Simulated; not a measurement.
# N2V4O8, a composed functional: a self-consistent calculation at fixed positions

Program: an electronic-structure code (development build), plane waves with its own PAW datasets. The cell is a known structure type with other elements put in, then strained and with its atoms displaced. It was generated, and needn't be a real material.

## Input

Lengths are in Å, energies in eV and positions fractional. Keys for the starting density, mixing and convergence are left out.

```yaml
crystal:
  lattice:
    - [0.080104, 3.888873, 3.886527]
    - [3.866973, 0.050686, 3.915945]
    - [3.910805, 3.962124, 0.006853]
  atoms:
    - { symbol: "N", position: [0.985671, 0.027616, 0.978108] }
    - { symbol: "N", position: [0.272399, 0.23933, 0.24611] }
    - { symbol: V, position: [0.584888, 0.64666, 0.630224] }
    - { symbol: V, position: [0.124663, 0.635067, 0.622438] }
    - { symbol: V, position: [0.629807, 0.622468, 0.122923] }
    - { symbol: V, position: [0.637684, 0.135482, 0.619693] }
    - { symbol: O, position: [0.35462, 0.398249, 0.364437] }
    - { symbol: O, position: [0.373321, 0.851246, 0.88737] }
    - { symbol: O, position: [0.381569, 0.362243, 0.896564] }
    - { symbol: O, position: [0.88078, 0.365589, 0.857185] }
    - { symbol: O, position: [0.881712, 0.36696, 0.373924] }
    - { symbol: O, position: [0.880562, 0.873872, 0.866706] }
    - { symbol: O, position: [0.374504, 0.861335, 0.390723] }
    - { symbol: O, position: [0.895383, 0.869038, 0.356963] }
kpoints:
  mp_grid: { grid: [4, 4, 4], shift: [0.5, 0.0, 0.5] }
magnetization:
  spin_polarized: false
scf:
  occupations: { method: fermi_dirac }
  lower_state_search: "off"
hamiltonian:
  pseudopotentials: { kind: paw }
  xc: { exchange: slater, correlation: none }
basis:
  ecutwfc: 420
```

## Result

- Free energy: -16266.5287 eV per cell, -1161.8949 eV per atom (its zero depends on the PAW datasets)
- Energy extrapolated to zero smearing: -16266.4211 eV per cell
- Valence electrons: 110
- k-points at the start of the run: 32
- Spin: not polarised

Electrons near each atom are the smooth valence density's integral over a sphere (radii in Å: N 1.02, V 1.40, O 0.95). The spheres may overlap, only waves up to 11 Å⁻¹ are summed, and the values aren't ionic charges.

| Atom | Electrons |
|---|---|
| N 1 | 4.73 |
| N 2 | 4.68 |
| V 3 | 14.00 |
| V 4 | 13.86 |
| V 5 | 13.54 |
| V 6 | 13.45 |
| O 7 | 5.71 |
| O 8 | 5.75 |
| O 9 | 5.75 |
| O 10 | 5.76 |
| O 11 | 5.71 |
| O 12 | 5.77 |
| O 13 | 5.85 |
| O 14 | 5.65 |

Long-wave Fourier components of the smooth valence density, as its integral over the cell times exp(-iG·r), in electrons:

| h k l | d, Å | Re | Im |
|---|---|---|---|
| 1 1 1 | 4.536 | -11.0 | -7.38 |
| 0 0 1 | 4.525 | -10.3 | 10.6 |
| 0 1 0 | 4.457 | -10.4 | 11.7 |
| 1 0 0 | 4.412 | -10.7 | 8.51 |
| 1 0 1 | 3.899 | -0.79 | 1.42 |
| 1 1 0 | 3.898 | 4.91 | 0.04 |
| 0 1 1 | 3.847 | -1.30 | -0.20 |
| 1 1 2 | 2.783 | 5.74 | -0.66 |
| 0 1 -1 | 2.765 | 5.60 | -2.39 |
| 1 2 1 | 2.751 | 5.79 | 1.38 |
| 2 1 1 | 2.748 | 5.84 | -5.68 |
| 1 0 -1 | 2.725 | 5.24 | 1.35 |
| 1 -1 0 | 2.696 | 4.66 | 3.71 |
| 1 0 2 | 2.371 | 9.40 | 11.8 |

This state isn't known to be the ground state.
